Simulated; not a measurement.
# CdCrF6, r2SCAN: a self-consistent calculation at fixed positions

Program: an electronic-structure code (development build), plane waves with its own PAW datasets. The cell matches entry 1525283 of the Crystallography Open Database, at 1.019 times its volume per atom.

## Input

Lengths are in Å, energies in eV and positions fractional. Keys for the starting density, mixing and convergence are left out.

```yaml
crystal:
  lattice:
    - [2.58643097, 1.49327642, 4.72166559]
    - [-2.58643097, 1.49327642, 4.72166559]
    - [0.0, -2.98655284, 4.72166559]
  atoms:
    - { symbol: Cd, position: [0.5, 0.5, 0.5] }
    - { symbol: Cr, position: [0.0, 0.0, 0.0] }
    - { symbol: F, position: [0.22, 0.63, 0.925] }
    - { symbol: F, position: [0.925, 0.22, 0.63] }
    - { symbol: F, position: [0.63, 0.925, 0.22] }
    - { symbol: F, position: [0.78, 0.37, 0.075] }
    - { symbol: F, position: [0.075, 0.78, 0.37] }
    - { symbol: F, position: [0.37, 0.075, 0.78] }
kpoints:
  mp_grid: { grid: [4, 4, 4], shift: [0.0, 0.0, 0.0] }
magnetization:
  spin_polarized: false
scf:
  occupations: { method: fermi_dirac }
  lower_state_search: "off"
hamiltonian:
  pseudopotentials: { kind: paw }
  xc: r2scan
basis:
  ecutwfc: 500
```

## Result

- Free energy: -16511.7351 eV per cell, -2063.9669 eV per atom (its zero depends on the PAW datasets)
- Energy extrapolated to zero smearing: -16511.5528 eV per cell
- Valence electrons: 76
- k-points at the start of the run: 14
- Spin: not polarised

Electrons near each atom are the smooth valence density's integral over a sphere (radii in Å: Cd 1.40, Cr 1.40, F 0.96). The spheres may overlap, only waves up to 11 Å⁻¹ are summed, and the values aren't ionic charges.

| Atom | Electrons |
|---|---|
| Cd 1 | 18.50 |
| Cr 2 | 14.72 |
| F 3 | 6.72 |
| F 4 | 6.72 |
| F 5 | 6.72 |
| F 6 | 6.72 |
| F 7 | 6.72 |
| F 8 | 6.72 |

Long-wave Fourier components of the smooth valence density, as its integral over the cell times exp(-iG·r), in electrons:

| h k l | d, Å | Re | Im |
|---|---|---|---|
| 1 1 1 | 4.722 | 0.78 | 0.00 |
| 0 1 0 | 4.271 | -0.17 | 0.00 |
| 1 0 0 | 4.271 | -0.17 | 0.00 |
| 0 0 1 | 4.271 | -0.17 | 0.00 |
| 0 1 1 | 3.786 | 28.5 | 0.00 |
| 1 0 1 | 3.786 | 28.5 | 0.00 |
| 1 1 0 | 3.786 | 28.5 | 0.00 |
| 1 2 1 | 2.778 | 20.0 | 0.00 |
| 2 1 1 | 2.778 | 20.0 | 0.00 |
| 1 1 2 | 2.778 | 20.0 | 0.00 |
| 1 0 -1 | 2.586 | 6.33 | 0.00 |
| 1 -1 0 | 2.586 | 6.33 | 0.00 |
| 0 1 -1 | 2.586 | 6.33 | 0.00 |
| 1 2 2 | 2.394 | -6.60 | 0.00 |

This state isn't known to be the ground state.
